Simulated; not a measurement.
# Na12C4, PBE: a self-consistent calculation at fixed positions

Program: an electronic-structure code (development build), plane waves with its own PAW datasets. The cell is a slab in vacuum. It was generated, and needn't be a real material.

## Input

Lengths are in Å, energies in eV and positions fractional. Keys for the starting density, mixing and convergence are left out.

```yaml
crystal:
  lattice:
    - [5.590899, 0.0, 0.0]
    - [-0.222274, 5.941911, 0.0]
    - [0.0, 0.0, 23.91229293]
  atoms:
    - { symbol: Na, position: [0.330129, 0.199761, 0.57318375] }
    - { symbol: Na, position: [0.814957, 0.308682, 0.52942967] }
    - { symbol: Na, position: [0.145886, 0.677896, 0.3554657] }
    - { symbol: Na, position: [0.699444, 0.831982, 0.39266152] }
    - { symbol: Na, position: [0.650856, 0.815536, 0.53300986] }
    - { symbol: Na, position: [0.173503, 0.732747, 0.57348812] }
    - { symbol: Na, position: [0.791172, 0.321539, 0.39709912] }
    - { symbol: Na, position: [0.339991, 0.170739, 0.35894576] }
    - { symbol: Na, position: [0.819942, 0.081232, 0.64014046] }
    - { symbol: Na, position: [0.333417, 0.464377, 0.45761891] }
    - { symbol: Na, position: [0.677869, 0.551758, 0.6445343] }
    - { symbol: Na, position: [0.152134, 0.977305, 0.4606454] }
    - { symbol: C, position: [0.434126, 0.949931, 0.63863848] }
    - { symbol: C, position: [0.930054, 0.61002, 0.46554719] }
    - { symbol: C, position: [0.042628, 0.416274, 0.63678506] }
    - { symbol: C, position: [0.535289, 0.103701, 0.46940391] }
kpoints:
  mp_grid: { grid: [3, 3, 1], shift: [0.0, 0.5, 0.0] }
magnetization:
  spin_polarized: false
scf:
  occupations: { method: fermi_dirac }
  lower_state_search: "off"
hamiltonian:
  pseudopotentials: { kind: paw }
  xc: pbe
efield:
  axis: 3
  dipole_correction: true
basis:
  ecutwfc: 420
```

## Result

- Free energy: -18820.2626 eV per cell, -1176.2664 eV per atom (its zero depends on the PAW datasets)
- Energy extrapolated to zero smearing: -18820.0172 eV per cell
- Valence electrons: 124
- k-points at the start of the run: 5
- Spin: not polarised

Electrons near each atom are the smooth valence density's integral over a sphere (radii in Å: Na 1.40, C 1.06). The spheres may overlap, only waves up to 11 Å⁻¹ are summed, and the values aren't ionic charges.

| Atom | Electrons |
|---|---|
| Na 1 | 8.50 |
| Na 2 | 8.47 |
| Na 3 | 8.31 |
| Na 4 | 8.39 |
| Na 5 | 8.44 |
| Na 6 | 8.42 |
| Na 7 | 8.42 |
| Na 8 | 8.33 |
| Na 9 | 8.49 |
| Na 10 | 8.45 |
| Na 11 | 8.39 |
| Na 12 | 8.52 |
| C 13 | 3.20 |
| C 14 | 3.29 |
| C 15 | 3.20 |
| C 16 | 3.33 |

Long-wave Fourier components of the smooth valence density, as its integral over the cell times exp(-iG·r), in electrons:

| h k l | d, Å | Re | Im |
|---|---|---|---|
| 0 0 1 | 23.912 | -100 | 0.39 |
| 0 0 2 | 11.956 | 44.6 | 0.26 |
| 0 0 3 | 7.971 | 7.83 | -1.72 |
| 0 0 4 | 5.978 | -29.7 | 2.28 |
| 0 1 0 | 5.942 | 2.69 | -2.50 |
| 0 1 1 | 5.766 | -1.20 | 2.23 |
| 0 1 -1 | 5.766 | -3.89 | 1.99 |
| 1 0 0 | 5.587 | -1.08 | 2.78 |
| 1 0 1 | 5.441 | -8.21 | -2.36 |
| 1 0 -1 | 5.441 | 10.4 | -0.87 |
| 0 1 2 | 5.321 | 0.75 | -1.86 |
| 0 1 -2 | 5.321 | 3.21 | -0.34 |
| 1 0 2 | 5.062 | 7.90 | -0.27 |
| 1 0 -2 | 5.062 | -10.2 | -2.17 |

This state isn't known to be the ground state.
